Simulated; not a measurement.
# WCl6Si, a composed functional: a self-consistent calculation at fixed positions

Program: an electronic-structure code (development build), plane waves with its own PAW datasets. The cell is a crystal's, with a point defect. It was generated, and needn't be a real material.

## Input

Lengths are in Å, energies in eV and positions fractional. Keys for the starting density, mixing and convergence are left out.

```yaml
crystal:
  lattice:
    - [3.041553, 5.373915, 0.112255]
    - [-2.952217, 5.322337, 0.146115]
    - [-3.01292, 1.893149, 5.908087]
  atoms:
    - { symbol: W, position: [0.955931, 0.000514, 0.0181] }
    - { symbol: Cl, position: [0.39389, 0.832543, 0.232055] }
    - { symbol: Cl, position: [0.858029, 0.082384, 0.291931] }
    - { symbol: Cl, position: [0.094831, 0.527435, 0.253082] }
    - { symbol: Cl, position: [0.625726, 0.129468, 0.740389] }
    - { symbol: Cl, position: [0.206162, 0.849417, 0.767935] }
    - { symbol: Cl, position: [0.976259, 0.421323, 0.760956] }
    - { symbol: Si, position: [0.826585, 0.352346, 0.462396] }
kpoints:
  mp_grid: { grid: [4, 4, 3], shift: [0.0, 0.5, 0.5] }
magnetization:
  spin_polarized: false
scf:
  occupations: { method: fermi_dirac }
  lower_state_search: "off"
hamiltonian:
  pseudopotentials: { kind: paw }
  xc: { exchange: r2scan, correlation: pbe }
basis:
  ecutwfc: 500
```

## Result

- Free energy: -17540.1760 eV per cell, -2192.5220 eV per atom (its zero depends on the PAW datasets)
- Energy extrapolated to zero smearing: -17540.0570 eV per cell
- Valence electrons: 60
- k-points at the start of the run: 24
- Spin: not polarised

Electrons near each atom are the smooth valence density's integral over a sphere (radii in Å: W 1.40, Cl 1.28, Si 1.40). The spheres may overlap, only waves up to 11 Å⁻¹ are summed, and the values aren't ionic charges.

| Atom | Electrons |
|---|---|
| W 1 | 12.68 |
| Cl 2 | 6.28 |
| Cl 3 | 6.49 |
| Cl 4 | 6.42 |
| Cl 5 | 6.28 |
| Cl 6 | 6.30 |
| Cl 7 | 6.28 |
| Si 8 | 3.03 |

Long-wave Fourier components of the smooth valence density, as its integral over the cell times exp(-iG·r), in electrons:

| h k l | d, Å | Re | Im |
|---|---|---|---|
| 0 0 1 | 5.843 | 8.52 | -1.66 |
| 1 0 0 | 5.062 | 18.1 | 2.12 |
| 1 1 0 | 5.044 | 14.2 | 1.42 |
| 0 1 1 | 5.021 | 15.7 | 2.84 |
| 1 1 1 | 4.662 | 7.95 | 0.59 |
| 1 0 -1 | 4.488 | 8.99 | 0.67 |
| 0 1 0 | 4.402 | 12.7 | -0.69 |
| 0 1 2 | 3.404 | 6.12 | -3.04 |
| 1 0 1 | 3.391 | 5.95 | -1.82 |
| 1 1 -1 | 3.312 | 6.44 | 3.42 |
| 2 1 0 | 3.086 | -0.33 | 4.74 |
| 1 2 1 | 3.039 | -4.13 | -0.17 |
| 1 1 2 | 2.997 | 6.07 | 1.17 |
| 1 -1 -1 | 2.996 | -0.69 | 4.61 |

This state isn't known to be the ground state.
